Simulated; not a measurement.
# Ir4Ge4LaO6N3, PBE: a self-consistent calculation at fixed positions

Program: an electronic-structure code (development build), plane waves with its own PAW datasets. The cell is a stack of two films. It was generated, and needn't be a real material.

## Input

Lengths are in Å, energies in eV and positions fractional. Keys for the starting density, mixing and convergence are left out.

```yaml
crystal:
  lattice:
    - [3.924393, -0.04554, -0.038915]
    - [-0.635761, -5.775749, -0.006199]
    - [-0.127009, 0.027831, 11.972595]
  atoms:
    - { symbol: Ir, position: [0.272257, 0.557322, 0.418776] }
    - { symbol: Ir, position: [0.769002, 0.53253, 0.249773] }
    - { symbol: Ir, position: [0.762033, 0.038922, 0.199685] }
    - { symbol: Ir, position: [0.264801, 0.059868, 0.024675] }
    - { symbol: Ge, position: [0.274788, 0.730596, 0.150767] }
    - { symbol: Ge, position: [0.785839, 0.364085, 0.071816] }
    - { symbol: Ge, position: [0.766659, 0.866177, 0.373221] }
    - { symbol: Ge, position: [0.264103, 0.223027, 0.297399] }
    - { symbol: La, position: [0.069099, 0.973337, 0.68101] }
    - { symbol: O, position: [0.152624, 0.167122, 0.879754] }
    - { symbol: O, position: [0.146349, 0.172154, 0.486079] }
    - { symbol: O, position: [0.957165, 0.564898, 0.685084] }
    - { symbol: O, position: [0.535553, 0.846735, 0.563179] }
    - { symbol: O, position: [0.530441, 0.841661, 0.80961] }
    - { symbol: O, position: [0.642566, 0.227875, 0.683557] }
    - { symbol: "N", position: [0.953327, 0.239481, 0.941792] }
    - { symbol: "N", position: [0.447079, 0.742191, 0.903194] }
    - { symbol: "N", position: [0.68152, 0.43131, 0.686586] }
kpoints:
  mp_grid: { grid: [5, 3, 2], shift: [0.5, 0.5, 0.5] }
magnetization:
  spin_polarized: false
scf:
  occupations: { method: fermi_dirac }
  lower_state_search: "off"
hamiltonian:
  pseudopotentials: { kind: paw }
  xc: pbe
basis:
  ecutwfc: 420
```

## Result

- Free energy: -75713.5107 eV per cell, -4206.3062 eV per atom (its zero depends on the PAW datasets)
- Energy extrapolated to zero smearing: -75713.3541 eV per cell
- Valence electrons: 186
- k-points at the start of the run: 15
- Spin: not polarised

Electrons near each atom are the smooth valence density's integral over a sphere (radii in Å: Ir 1.40, Ge 1.40, La 1.40, O 0.95, N 1.02). The spheres may overlap, only waves up to 11 Å⁻¹ are summed, and the values aren't ionic charges.

| Atom | Electrons |
|---|---|
| Ir 1 | 15.72 |
| Ir 2 | 16.21 |
| Ir 3 | 16.28 |
| Ir 4 | 16.35 |
| Ge 5 | 13.10 |
| Ge 6 | 13.49 |
| Ge 7 | 13.09 |
| Ge 8 | 13.15 |
| La 9 | 8.23 |
| O 10 | 6.20 |
| O 11 | 5.41 |
| O 12 | 5.94 |
| O 13 | 5.47 |
| O 14 | 5.86 |
| O 15 | 6.18 |
| N 16 | 5.82 |
| N 17 | 4.99 |
| N 18 | 6.23 |

Long-wave Fourier components of the smooth valence density, as its integral over the cell times exp(-iG·r), in electrons:

| h k l | d, Å | Re | Im |
|---|---|---|---|
| 0 0 1 | 11.971 | 6.33 | -41.8 |
| 0 0 2 | 5.985 | -16.9 | -7.08 |
| 0 1 0 | 5.783 | 11.6 | -4.87 |
| 0 1 -1 | 5.216 | 10.8 | -21.4 |
| 0 1 1 | 5.198 | 13.3 | -7.56 |
| 0 1 -2 | 4.168 | 9.42 | -3.96 |
| 0 1 2 | 4.150 | 2.16 | -8.18 |
| 0 0 3 | 3.990 | 14.0 | -6.74 |
| 1 0 0 | 3.905 | 1.68 | 0.03 |
| 1 0 -1 | 3.736 | -3.34 | 1.19 |
| 1 0 1 | 3.690 | 6.08 | -2.54 |
| 1 -1 0 | 3.394 | -0.55 | 6.76 |
| 1 0 -2 | 3.302 | -14.8 | -23.3 |
| 0 1 -3 | 3.291 | -8.65 | -26.8 |

This state isn't known to be the ground state.
